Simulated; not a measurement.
# Pr2B6In2, r2SCAN: a self-consistent calculation at fixed positions

Program: an electronic-structure code (development build), plane waves with its own PAW datasets. The cell is a known structure type with other elements put in, at an estimated volume. It was generated, and needn't be a real material.

## Input

Lengths are in Å, energies in eV and positions fractional. Keys for the starting density, mixing and convergence are left out.

```yaml
crystal:
  lattice:
    - [2.78628245, 1.60866363, 4.52971997]
    - [-2.78628245, 1.60866363, 4.52971997]
    - [0.0, -3.21731719, 4.52971997]
  atoms:
    - { symbol: Pr, position: [0.25, 0.25, 0.25] }
    - { symbol: Pr, position: [0.75, 0.75, 0.75] }
    - { symbol: B, position: [0.7887, 0.7113, 0.25] }
    - { symbol: B, position: [0.25, 0.7887, 0.7113] }
    - { symbol: B, position: [0.7113, 0.25, 0.7887] }
    - { symbol: B, position: [0.2113, 0.2887, 0.75] }
    - { symbol: B, position: [0.75, 0.2113, 0.2887] }
    - { symbol: B, position: [0.2887, 0.75, 0.2113] }
    - { symbol: In, position: [0.0, 0.0, 0.0] }
    - { symbol: In, position: [0.5, 0.5, 0.5] }
kpoints:
  mp_grid: { grid: [4, 4, 4], shift: [0.5, 0.5, 0.5] }
magnetization:
  spin_polarized: false
scf:
  occupations: { method: fermi_dirac }
  lower_state_search: standard
hamiltonian:
  pseudopotentials: { kind: paw }
  xc: r2scan
basis:
  ecutwfc: 500
```

## Result

- Free energy: -26039.7168 eV per cell, -2603.9717 eV per atom (its zero depends on the PAW datasets)
- Energy extrapolated to zero smearing: -26039.5864 eV per cell
- Valence electrons: 70
- k-points at the start of the run: 10
- Spin: not polarised

Electrons near each atom are the smooth valence density's integral over a sphere (radii in Å: Pr 1.40, B 1.15, In 1.40). The spheres may overlap, only waves up to 11 Å⁻¹ are summed, and the values aren't ionic charges.

| Atom | Electrons |
|---|---|
| Pr 1 | 10.63 |
| Pr 2 | 10.63 |
| B 3 | 3.01 |
| B 4 | 3.01 |
| B 5 | 3.01 |
| B 6 | 3.01 |
| B 7 | 3.01 |
| B 8 | 3.01 |
| In 9 | 13.03 |
| In 10 | 13.03 |

Long-wave Fourier components of the smooth valence density, as its integral over the cell times exp(-iG·r), in electrons:

| h k l | d, Å | Re | Im |
|---|---|---|---|
| 1 1 0 | 3.934 | 6.49 | 0.00 |
| 0 1 1 | 3.934 | 6.49 | 0.00 |
| 1 0 1 | 3.934 | 6.49 | 0.00 |
| 0 1 -1 | 2.786 | 21.2 | 0.00 |
| 1 0 -1 | 2.786 | 21.2 | 0.00 |
| 1 -1 0 | 2.786 | 21.2 | 0.00 |
| 1 2 1 | 2.778 | 21.5 | 0.00 |
| 2 1 1 | 2.778 | 21.5 | 0.00 |
| 1 1 2 | 2.778 | 21.5 | 0.00 |
| 0 2 1 | 2.373 | -1.79 | 0.00 |
| 1 2 0 | 2.373 | 1.79 | 0.00 |
| 2 0 1 | 2.373 | 1.79 | 0.00 |
| 2 1 0 | 2.373 | -1.79 | 0.00 |
| 0 1 2 | 2.373 | 1.79 | 0.00 |

This state isn't known to be the ground state.
